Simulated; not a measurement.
# Se4SnCdC2, HSE06: a self-consistent calculation at fixed positions

Program: an electronic-structure code (development build), plane waves with its own PAW datasets. The cell is a known structure type with other elements put in, then strained and with its atoms displaced. It was generated, and needn't be a real material.

## Input

Lengths are in Å, energies in eV and positions fractional. Keys for the starting density, mixing and convergence are left out.

```yaml
crystal:
  lattice:
    - [-0.012508, 5.744094, 0.04038]
    - [5.658479, -0.012508, -0.165976]
    - [2.985214, 2.826325, -5.58011]
  atoms:
    - { symbol: Se, position: [0.439621, 0.401934, 0.705905] }
    - { symbol: Se, position: [0.563937, 0.08953, 0.282277] }
    - { symbol: Se, position: [0.866097, 0.812093, 0.737318] }
    - { symbol: Se, position: [0.081036, 0.578715, 0.246288] }
    - { symbol: Sn, position: [0.514641, 0.51892, 0.976041] }
    - { symbol: Cd, position: [0.944558, 0.994181, 0.029391] }
    - { symbol: C, position: [0.790155, 0.292957, 0.455943] }
    - { symbol: C, position: [0.281753, 0.773536, 0.474621] }
kpoints:
  mp_grid: { grid: [2, 3, 2], shift: [0, 0, 0] }
magnetization:
  spin_polarized: false
scf:
  occupations: { method: fermi_dirac, width: 0.0196 }
hamiltonian:
  pseudopotentials: { kind: paw }
  xc: hse06
basis:
  ecutwfc: 420
```

## Result

The hybrid ran on the mesh above. Its free energy and density were then corrected to a 4×4×3 mesh, by adding the change that a PBE run showed between the two meshes.

- Free energy: -36658.5435 eV per cell, -4582.3179 eV per atom (its zero depends on the PAW datasets)
- Valence electrons: 106
- k-points at the start of the run: 8
- Spin: not polarised

Electrons near each atom are the smooth valence density's integral over a sphere (radii in Å: Se 1.40, Sn 1.40, Cd 1.40, C 1.06). The spheres may overlap, only waves up to 11 Å⁻¹ are summed, and the values aren't ionic charges.

| Atom | Electrons |
|---|---|
| Se 1 | 14.99 |
| Se 2 | 15.33 |
| Se 3 | 15.37 |
| Se 4 | 15.37 |
| Sn 5 | 12.82 |
| Cd 6 | 18.77 |
| C 7 | 3.43 |
| C 8 | 3.37 |

Long-wave Fourier components of the smooth valence density, as its integral over the cell times exp(-iG·r), in electrons:

| h k l | d, Å | Re | Im |
|---|---|---|---|
| 0 0 1 | 5.510 | 14.4 | -3.06 |
| 0 1 1 | 5.153 | 0.02 | -4.93 |
| 1 0 0 | 5.123 | 0.85 | 10.7 |
| 1 0 1 | 5.064 | 4.68 | -1.26 |
| 0 1 0 | 4.913 | -0.84 | 6.03 |
| 1 -1 0 | 4.036 | 18.2 | -3.81 |
| 1 1 1 | 4.021 | 18.6 | 12.8 |
| 1 -1 -1 | 3.339 | 19.6 | -38.6 |
| 1 1 2 | 3.298 | 43.1 | -40.4 |
| 1 1 0 | 3.200 | 14.3 | 40.2 |
| 1 -1 1 | 3.178 | 29.8 | 48.8 |
| 0 1 2 | 3.166 | 10.6 | -2.35 |
| 1 0 -1 | 3.114 | 13.4 | 10.8 |
| 1 0 2 | 3.075 | 3.60 | -5.55 |

This state isn't known to be the ground state.
